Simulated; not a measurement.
# Mg8Au4, PBE: a self-consistent calculation at fixed positions

Program: an electronic-structure code (development build), plane waves with its own PAW datasets. The cell is strained, with displaced atoms. It was generated, and needn't be a real material.

## Input

Lengths are in Å, energies in eV and positions fractional. Keys for the starting density, mixing and convergence are left out.

```yaml
crystal:
  lattice:
    - [6.23667, -0.055508, -0.015804]
    - [-0.041036, 4.593245, -0.016683]
    - [-0.021341, -0.030472, 8.315406]
  atoms:
    - { symbol: Mg, position: [0.818084, 0.258229, 0.070409] }
    - { symbol: Mg, position: [0.719543, 0.755643, 0.573777] }
    - { symbol: Mg, position: [0.320182, 0.247593, 0.436229] }
    - { symbol: Mg, position: [0.221203, 0.738883, 0.919724] }
    - { symbol: Au, position: [0.283917, 0.25185, 0.114892] }
    - { symbol: Au, position: [0.214938, 0.745827, 0.610395] }
    - { symbol: Au, position: [0.8029, 0.230202, 0.378872] }
    - { symbol: Au, position: [0.72772, 0.735065, 0.907734] }
    - { symbol: Mg, position: [0.452507, 0.285692, 0.773143] }
    - { symbol: Mg, position: [0.026019, 0.76193, 0.290911] }
    - { symbol: Mg, position: [0.977052, 0.272819, 0.739778] }
    - { symbol: Mg, position: [0.55854, 0.749302, 0.229642] }
kpoints:
  mp_grid: { grid: [3, 4, 2], shift: [0.5, 0.0, 0.5] }
magnetization:
  spin_polarized: false
scf:
  occupations: { method: fermi_dirac }
  lower_state_search: "off"
hamiltonian:
  pseudopotentials: { kind: paw }
  xc: pbe
basis:
  ecutwfc: 420
```

## Result

- Free energy: -67993.0140 eV per cell, -5666.0845 eV per atom (its zero depends on the PAW datasets)
- Energy extrapolated to zero smearing: -67992.9409 eV per cell
- Valence electrons: 156
- k-points at the start of the run: 12
- Spin: not polarised

Electrons near each atom are the smooth valence density's integral over a sphere (radii in Å: Mg 1.40, Au 1.40). The spheres may overlap, only waves up to 11 Å⁻¹ are summed, and the values aren't ionic charges.

| Atom | Electrons |
|---|---|
| Mg 1 | 9.09 |
| Mg 2 | 8.95 |
| Mg 3 | 8.99 |
| Mg 4 | 9.03 |
| Au 5 | 17.84 |
| Au 6 | 17.89 |
| Au 7 | 17.90 |
| Au 8 | 17.87 |
| Mg 9 | 8.92 |
| Mg 10 | 8.96 |
| Mg 11 | 8.92 |
| Mg 12 | 8.92 |

Long-wave Fourier components of the smooth valence density, as its integral over the cell times exp(-iG·r), in electrons:

| h k l | d, Å | Re | Im |
|---|---|---|---|
| 0 0 1 | 8.315 | 0.91 | -1.59 |
| 1 0 0 | 6.236 | 3.87 | 0.15 |
| 1 0 -1 | 5.001 | -11.3 | 2.47 |
| 1 0 1 | 4.976 | -1.31 | 1.83 |
| 0 1 0 | 4.593 | -3.17 | 0.29 |
| 0 0 2 | 4.158 | 0.41 | 2.27 |
| 0 1 -1 | 4.033 | 15.4 | 4.40 |
| 0 1 1 | 4.008 | -23.0 | -6.77 |
| 1 -1 0 | 3.730 | 4.81 | 1.85 |
| 1 1 0 | 3.667 | -1.82 | 1.02 |
| 1 0 -2 | 3.468 | 24.3 | -1.09 |
| 1 0 2 | 3.451 | -26.0 | 3.95 |
| 1 -1 1 | 3.407 | 16.3 | -0.89 |
| 1 -1 -1 | 3.400 | 12.2 | 2.88 |

This state isn't known to be the ground state.
